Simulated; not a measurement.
# LiW2O6Cl, r2SCANh: a self-consistent calculation at fixed positions

Program: an electronic-structure code (development build), plane waves with its own PAW datasets. The cell is a known structure type with other elements put in, at an estimated volume. It was generated, and needn't be a real material.

## Input

Lengths are in Å, energies in eV and positions fractional. Keys for the starting density, mixing and convergence are left out.

```yaml
crystal:
  lattice:
    - [5.086402, 0.0, 0.0]
    - [-2.543201, 4.404957, 0.0]
    - [0.0, 0.0, 7.137567]
  atoms:
    - { symbol: Li, position: [0.0, 0.0, 0.0] }
    - { symbol: W, position: [0.3333, 0.6667, 0.0] }
    - { symbol: W, position: [0.6667, 0.3333, 0.0] }
    - { symbol: O, position: [0.0, 0.63615, 0.1334] }
    - { symbol: O, position: [0.36385, 0.36385, 0.1334] }
    - { symbol: O, position: [0.63615, 0.0, 0.1334] }
    - { symbol: O, position: [0.36385, 0.0, 0.8666] }
    - { symbol: O, position: [0.63615, 0.63615, 0.8666] }
    - { symbol: O, position: [0.0, 0.36385, 0.8666] }
    - { symbol: Cl, position: [0.0, 0.0, 0.5] }
kpoints:
  mp_grid: { grid: [2, 2, 2], shift: [0, 0, 0] }
magnetization:
  spin_polarized: false
scf:
  occupations: { method: fermi_dirac }
hamiltonian:
  pseudopotentials: { kind: paw }
  xc: r2scanh
basis:
  ecutwfc: 500
```

## Result

The hybrid ran on the mesh above. Its free energy and density were then corrected to a 4×4×3 mesh, by adding the change that an r2SCAN run showed between the two meshes.

- Free energy: -25491.4508 eV per cell, -2549.1451 eV per atom (its zero depends on the PAW datasets)
- Valence electrons: 74
- k-points at the start of the run: 6
- Spin: not polarised

Electrons near each atom are the smooth valence density's integral over a sphere (radii in Å: Li 1.40, W 1.40, O 0.95, Cl 1.28). The spheres may overlap, only waves up to 11 Å⁻¹ are summed, and the values aren't ionic charges.

| Atom | Electrons |
|---|---|
| Li 1 | 3.50 |
| W 2 | 13.94 |
| W 3 | 13.94 |
| O 4 | 5.89 |
| O 5 | 5.89 |
| O 6 | 5.89 |
| O 7 | 5.89 |
| O 8 | 5.89 |
| O 9 | 5.89 |
| Cl 10 | 6.04 |

Long-wave Fourier components of the smooth valence density, as its integral over the cell times exp(-iG·r), in electrons:

| h k l | d, Å | Re | Im |
|---|---|---|---|
| 0 0 1 | 7.138 | 42.9 | 0.00 |
| 1 0 0 | 4.405 | -5.56 | 0.00 |
| 0 1 0 | 4.405 | -5.56 | 0.00 |
| 1 -1 0 | 4.405 | -5.57 | 0.00 |
| 1 0 1 | 3.749 | -13.3 | 0.00 |
| 1 0 -1 | 3.749 | -13.3 | 0.00 |
| 0 1 1 | 3.749 | -13.3 | 0.00 |
| 0 1 -1 | 3.749 | -13.3 | 0.00 |
| 1 -1 1 | 3.749 | -13.3 | 0.00 |
| 1 -1 -1 | 3.749 | -13.3 | 0.00 |
| 0 0 2 | 3.569 | 20.2 | 0.00 |
| 1 0 2 | 2.773 | -1.49 | 0.00 |
| 1 0 -2 | 2.773 | -1.49 | 0.00 |
| 0 1 2 | 2.773 | -1.49 | 0.00 |

This state isn't known to be the ground state.
